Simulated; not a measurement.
# Na2I2, r2SCAN: a self-consistent calculation at fixed positions

Program: an electronic-structure code (development build), plane waves with its own PAW datasets. The cell is disordered. It was generated, and needn't be a real material.

## Input

Lengths are in Å, energies in eV and positions fractional. Keys for the starting density, mixing and convergence are left out.

```yaml
crystal:
  lattice:
    - [4.582182, -0.17582, -1.060923]
    - [-0.312835, 5.574074, -1.390126]
    - [-0.826279, 0.900609, 6.078924]
  atoms:
    - { symbol: Na, position: [0.497523, 0.970235, 0.632627] }
    - { symbol: Na, position: [0.157636, 0.373894, 0.930826] }
    - { symbol: I, position: [0.747197, 0.024315, 0.201582] }
    - { symbol: I, position: [0.944476, 0.54467, 0.389314] }
kpoints:
  mp_grid: { grid: [4, 3, 3], shift: [0.0, 0.0, 0.5] }
magnetization:
  spin_polarized: false
scf:
  occupations: { method: fermi_dirac }
  lower_state_search: "off"
hamiltonian:
  pseudopotentials: { kind: paw }
  xc: r2scan
basis:
  ecutwfc: 500
```

## Result

- Free energy: -18035.8892 eV per cell, -4508.9723 eV per atom (its zero depends on the PAW datasets)
- Energy extrapolated to zero smearing: -18035.8845 eV per cell
- Valence electrons: 52
- k-points at the start of the run: 19
- Spin: not polarised

Electrons near each atom are the smooth valence density's integral over a sphere (radii in Å: Na 1.40, I 1.40). The spheres may overlap, only waves up to 11 Å⁻¹ are summed, and the values aren't ionic charges.

| Atom | Electrons |
|---|---|
| Na 1 | 8.13 |
| Na 2 | 8.11 |
| I 3 | 15.16 |
| I 4 | 15.16 |

Long-wave Fourier components of the smooth valence density, as its integral over the cell times exp(-iG·r), in electrons:

| h k l | d, Å | Re | Im |
|---|---|---|---|
| 0 0 1 | 5.760 | -5.01 | -14.2 |
| 0 1 0 | 5.716 | 2.61 | -2.27 |
| 1 0 0 | 4.387 | 8.66 | 11.1 |
| 1 0 -1 | 4.322 | -18.8 | 6.37 |
| 0 1 -1 | 4.297 | 2.39 | -8.02 |
| 0 1 1 | 3.854 | 4.93 | -9.68 |
| 1 -1 0 | 3.606 | -17.0 | 12.8 |
| 1 1 -1 | 3.466 | -3.16 | 8.32 |
| 1 -1 -1 | 3.429 | 9.76 | 10.6 |
| 1 1 0 | 3.366 | -23.2 | 10.3 |
| 1 0 1 | 3.006 | 14.6 | -13.7 |
| 1 0 -2 | 2.944 | -1.65 | -29.5 |
| 0 0 2 | 2.880 | -2.44 | 2.40 |
| 0 2 0 | 2.858 | 23.4 | 0.88 |

This state isn't known to be the ground state.
